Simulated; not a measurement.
# O3SrHf, BLYP: a self-consistent calculation at fixed positions

Program: an electronic-structure code (development build), plane waves with its own PAW datasets. The cell is strained, with displaced atoms. It was generated, and needn't be a real material.

## Input

Lengths are in Å, energies in eV and positions fractional. Keys for the starting density, mixing and convergence are left out.

```yaml
crystal:
  lattice:
    - [4.092138, -0.00636, 0.006504]
    - [-0.00636, 4.100013, -0.00758]
    - [0.006504, -0.00758, 4.110167]
  atoms:
    - { symbol: O, position: [0.499045, 0.005568, 0.997149] }
    - { symbol: O, position: [0.990992, 0.510588, 0.00959] }
    - { symbol: O, position: [0.993424, 0.002486, 0.494524] }
    - { symbol: Sr, position: [0.498463, 0.487588, 0.505861] }
    - { symbol: Hf, position: [0.010672, 0.995768, 0.99794] }
kpoints:
  mp_grid: { grid: [5, 5, 5], shift: [0.0, 0.0, 0.5] }
magnetization:
  spin_polarized: false
scf:
  occupations: { method: fermi_dirac }
  lower_state_search: "off"
hamiltonian:
  pseudopotentials: { kind: paw }
  xc: blyp
basis:
  ecutwfc: 420
```

## Result

- Free energy: -21019.3388 eV per cell, -4203.8678 eV per atom (its zero depends on the PAW datasets)
- Energy extrapolated to zero smearing: -21019.3388 eV per cell
- Valence electrons: 54
- k-points at the start of the run: 63
- Spin: not polarised

Electrons near each atom are the smooth valence density's integral over a sphere (radii in Å: O 0.95, Sr 1.40, Hf 1.40). The spheres may overlap, only waves up to 11 Å⁻¹ are summed, and the values aren't ionic charges.

| Atom | Electrons |
|---|---|
| O 1 | 5.80 |
| O 2 | 5.79 |
| O 3 | 5.78 |
| Sr 4 | 7.98 |
| Hf 5 | 24.67 |

Long-wave Fourier components of the smooth valence density, as its integral over the cell times exp(-iG·r), in electrons:

| h k l | d, Å | Re | Im |
|---|---|---|---|
| 0 0 1 | 4.110 | 19.5 | 0.09 |
| 0 1 0 | 4.100 | 19.5 | 0.14 |
| 1 0 0 | 4.092 | 19.4 | -0.94 |
| 0 1 -1 | 2.908 | 16.9 | 0.76 |
| 1 0 1 | 2.905 | 16.9 | -1.52 |
| 1 -1 0 | 2.901 | 16.9 | -2.39 |
| 0 1 1 | 2.897 | 17.0 | 1.27 |
| 1 0 -1 | 2.895 | 16.8 | -0.61 |
| 1 1 0 | 2.892 | 16.9 | -0.01 |
| 1 -1 1 | 2.375 | -0.11 | -1.64 |
| 1 1 -1 | 2.365 | -0.07 | -1.17 |
| 1 1 1 | 2.365 | -0.07 | -0.49 |
| 1 -1 -1 | 2.365 | -0.10 | -2.31 |
| 0 0 2 | 2.055 | 24.6 | 0.10 |

This state isn't known to be the ground state.
